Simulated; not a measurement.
# Au3ZrBa2As8, r2SCAN: a self-consistent calculation at fixed positions

Program: an electronic-structure code (development build), plane waves with its own PAW datasets. The cell is a crystal's, with a point defect. It was generated, and needn't be a real material.

## Input

Lengths are in Å, energies in eV and positions fractional. Keys for the starting density, mixing and convergence are left out.

```yaml
crystal:
  lattice:
    - [-3.501438, 4.737089, 0.09526]
    - [3.246902, 0.047596, 11.381118]
    - [3.361226, 4.634035, -0.014788]
  atoms:
    - { symbol: Au, position: [0.289512, 0.58516, 0.944157] }
    - { symbol: Au, position: [0.949283, 0.944515, 0.256919] }
    - { symbol: Zr, position: [0.719763, 0.439013, 0.061629] }
    - { symbol: Au, position: [0.041891, 0.076481, 0.6796] }
    - { symbol: Ba, position: [0.156239, 0.268955, 0.115119] }
    - { symbol: Ba, position: [0.882057, 0.736054, 0.873492] }
    - { symbol: As, position: [0.135055, 0.600667, 0.369413] }
    - { symbol: As, position: [0.403537, 0.563593, 0.544282] }
    - { symbol: As, position: [0.471637, 0.908016, 0.456087] }
    - { symbol: As, position: [0.430682, 0.896442, 0.105358] }
    - { symbol: As, position: [0.88928, 0.411063, 0.595386] }
    - { symbol: As, position: [0.514539, 0.390106, 0.507245] }
    - { symbol: As, position: [0.525465, 0.116236, 0.461382] }
    - { symbol: As, position: [0.610247, 0.095119, 0.862774] }
kpoints:
  mp_grid: { grid: [4, 2, 4], shift: [0.5, 0.5, 0.0] }
magnetization:
  spin_polarized: false
scf:
  occupations: { method: fermi_dirac, width: 0.0303 }
  lower_state_search: "off"
hamiltonian:
  pseudopotentials: { kind: paw }
  xc: r2scan
basis:
  ecutwfc: 500
```

## Result

- Free energy: -94531.8101 eV per cell, -6752.2721 eV per atom (its zero depends on the PAW datasets)
- Energy extrapolated to zero smearing: -94531.7995 eV per cell
- Valence electrons: 209
- k-points at the start of the run: 16
- Spin: not polarised

Electrons near each atom are the smooth valence density's integral over a sphere (radii in Å: Au 1.40, Zr 1.40, Ba 1.40, As 1.40). The spheres may overlap, only waves up to 11 Å⁻¹ are summed, and the values aren't ionic charges.

| Atom | Electrons |
|---|---|
| Au 1 | 18.13 |
| Au 2 | 17.75 |
| Zr 3 | 10.09 |
| Au 4 | 17.83 |
| Ba 5 | 7.34 |
| Ba 6 | 7.33 |
| As 7 | 14.48 |
| As 8 | 14.71 |
| As 9 | 14.36 |
| As 10 | 14.33 |
| As 11 | 14.24 |
| As 12 | 14.51 |
| As 13 | 14.04 |
| As 14 | 14.10 |

Long-wave Fourier components of the smooth valence density, as its integral over the cell times exp(-iG·r), in electrons:

| h k l | d, Å | Re | Im |
|---|---|---|---|
| 0 1 0 | 11.431 | 3.35 | -0.91 |
| 0 2 0 | 5.715 | 59.7 | -8.13 |
| 1 0 0 | 5.497 | -18.5 | -11.9 |
| 1 -1 0 | 5.406 | -23.1 | 13.4 |
| 0 0 1 | 5.327 | -25.7 | -1.91 |
| 0 1 1 | 5.289 | 22.0 | 4.67 |
| 1 0 1 | 4.684 | 2.60 | 2.14 |
| 1 1 0 | 4.599 | 20.5 | 16.3 |
| 0 1 -1 | 4.470 | -12.9 | 22.4 |
| 1 -2 0 | 4.444 | 22.6 | 3.53 |
| 0 2 1 | 4.404 | 14.4 | -5.07 |
| 1 1 1 | 4.359 | 0.60 | 6.24 |
| 1 -1 1 | 4.309 | -5.22 | 11.8 |
| 0 3 0 | 3.810 | 0.04 | 6.83 |

This state isn't known to be the ground state.
